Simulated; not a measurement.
# Al4Au4Be, a composed functional: a self-consistent calculation at fixed positions

Program: an electronic-structure code (development build), plane waves with its own PAW datasets. The cell is a crystal's, with a point defect. It was generated, and needn't be a real material.

## Input

Lengths are in Å, energies in eV and positions fractional. Keys for the starting density, mixing and convergence are left out.

```yaml
crystal:
  lattice:
    - [6.51446, 0.017982, 0.144757]
    - [0.009353, 3.397378, -0.013068]
    - [-0.209828, -0.025769, 6.515878]
  atoms:
    - { symbol: Al, position: [0.318848, 0.257057, 0.920909] }
    - { symbol: Al, position: [0.678543, 0.752804, 0.084622] }
    - { symbol: Au, position: [0.475518, 0.2499, 0.32123] }
    - { symbol: Au, position: [0.528681, 0.762079, 0.698135] }
    - { symbol: Au, position: [0.004453, 0.24814, 0.192508] }
    - { symbol: Au, position: [0.985771, 0.751411, 0.824135] }
    - { symbol: Al, position: [0.827797, 0.25008, 0.559139] }
    - { symbol: Al, position: [0.185975, 0.746875, 0.463299] }
    - { symbol: Be, position: [0.292091, 0.863707, 0.153352] }
kpoints:
  mp_grid: { grid: [3, 5, 3], shift: [0.0, 0.5, 0.5] }
magnetization:
  spin_polarized: false
scf:
  occupations: { method: fermi_dirac }
  lower_state_search: "off"
hamiltonian:
  pseudopotentials: { kind: paw }
  xc:
    exchange: { pbe: { weight: 1.0, kappa: 0.576, mu: 0.2564 } }
    correlation: lyp
basis:
  ecutwfc: 420
```

## Result

- Free energy: -54972.7467 eV per cell, -6108.0830 eV per atom (its zero depends on the PAW datasets)
- Energy extrapolated to zero smearing: -54972.7011 eV per cell
- Valence electrons: 90
- k-points at the start of the run: 23
- Spin: not polarised

Electrons near each atom are the smooth valence density's integral over a sphere (radii in Å: Al 1.40, Au 1.40, Be 1.31). The spheres may overlap, only waves up to 11 Å⁻¹ are summed, and the values aren't ionic charges.

| Atom | Electrons |
|---|---|
| Al 1 | 2.35 |
| Al 2 | 2.15 |
| Au 3 | 18.15 |
| Au 4 | 18.01 |
| Au 5 | 18.05 |
| Au 6 | 18.01 |
| Al 7 | 2.17 |
| Al 8 | 2.30 |
| Be 9 | 2.81 |

Long-wave Fourier components of the smooth valence density, as its integral over the cell times exp(-iG·r), in electrons:

| h k l | d, Å | Re | Im |
|---|---|---|---|
| 0 0 1 | 6.519 | 1.40 | -0.97 |
| 1 0 0 | 6.516 | 0.01 | -0.13 |
| 1 0 -1 | 4.631 | 27.9 | 0.90 |
| 1 0 1 | 4.586 | 14.2 | -0.94 |
| 0 1 0 | 3.397 | 1.86 | 0.63 |
| 0 0 2 | 3.259 | -33.3 | 3.09 |
| 2 0 0 | 3.258 | 46.2 | 1.42 |
| 0 1 -1 | 3.022 | 42.2 | 2.31 |
| 1 1 0 | 3.019 | -5.56 | -0.45 |
| 1 -1 0 | 3.006 | 3.95 | -0.14 |
| 0 1 1 | 3.003 | -41.8 | 3.04 |
| 1 0 -2 | 2.927 | -1.39 | -0.56 |
| 2 0 -1 | 2.926 | -3.59 | 0.54 |
| 1 0 2 | 2.904 | 2.91 | -1.13 |

This state isn't known to be the ground state.
